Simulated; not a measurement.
# Ce2O2Br2, PBE0: a self-consistent calculation at fixed positions

Program: an electronic-structure code (development build), plane waves with its own PAW datasets. The cell is a known structure type with other elements put in, at an estimated volume. It was generated, and needn't be a real material.

## Input

Lengths are in Å, energies in eV and positions fractional. Keys for the starting density, mixing and convergence are left out.

```yaml
crystal:
  lattice:
    - [4.128405, 0.0, 0.0]
    - [0.0, 4.128405, 0.0]
    - [0.0, 0.0, 6.968353]
  atoms:
    - { symbol: Ce, position: [0.0, 0.5, 0.18] }
    - { symbol: Ce, position: [0.5, 0.0, 0.82] }
    - { symbol: O, position: [0.0, 0.0, 0.0] }
    - { symbol: O, position: [0.5, 0.5, 0.0] }
    - { symbol: Br, position: [0.0, 0.5, 0.64] }
    - { symbol: Br, position: [0.5, 0.0, 0.36] }
kpoints:
  mp_grid: { grid: [3, 3, 2], shift: [0, 0, 0] }
magnetization:
  spin_polarized: false
scf:
  occupations: { method: fermi_dirac }
hamiltonian:
  pseudopotentials: { kind: paw }
  xc: pbe0
basis:
  ecutwfc: 420
```

## Result

The hybrid ran on the mesh above. Its free energy and density were then corrected to a 4×4×3 mesh, by adding the change that a PBE run showed between the two meshes.

- Free energy: -19870.5445 eV per cell, -3311.7574 eV per atom (its zero depends on the PAW datasets)
- Valence electrons: 50
- k-points at the start of the run: 6
- Spin: not polarised

Electrons near each atom are the smooth valence density's integral over a sphere (radii in Å: Ce 1.40, O 0.95, Br 1.40). The spheres may overlap, only waves up to 11 Å⁻¹ are summed, and the values aren't ionic charges.

| Atom | Electrons |
|---|---|
| Ce 1 | 9.24 |
| Ce 2 | 9.24 |
| O 3 | 5.72 |
| O 4 | 5.72 |
| Br 5 | 6.19 |
| Br 6 | 6.19 |

Long-wave Fourier components of the smooth valence density, as its integral over the cell times exp(-iG·r), in electrons:

| h k l | d, Å | Re | Im |
|---|---|---|---|
| 0 0 1 | 6.968 | 12.3 | 0.00 |
| 0 1 1 | 3.552 | 0.00 | 4.74 |
| 0 1 -1 | 3.552 | 0.00 | -4.74 |
| 1 0 1 | 3.552 | 0.00 | -4.74 |
| 1 0 -1 | 3.552 | 0.00 | 4.74 |
| 0 0 2 | 3.484 | 1.29 | 0.00 |
| 1 1 0 | 2.919 | -5.10 | 0.00 |
| 1 -1 0 | 2.919 | -5.10 | 0.00 |
| 1 1 1 | 2.692 | 8.25 | 0.00 |
| 1 1 -1 | 2.692 | 8.25 | 0.00 |
| 1 -1 1 | 2.692 | 8.25 | 0.00 |
| 1 -1 -1 | 2.692 | 8.25 | 0.00 |
| 0 1 2 | 2.663 | 0.00 | 10.0 |
| 0 1 -2 | 2.663 | 0.00 | -10.0 |

A later search on this cell and these settings reached a lower state, so the state above isn't the ground state.
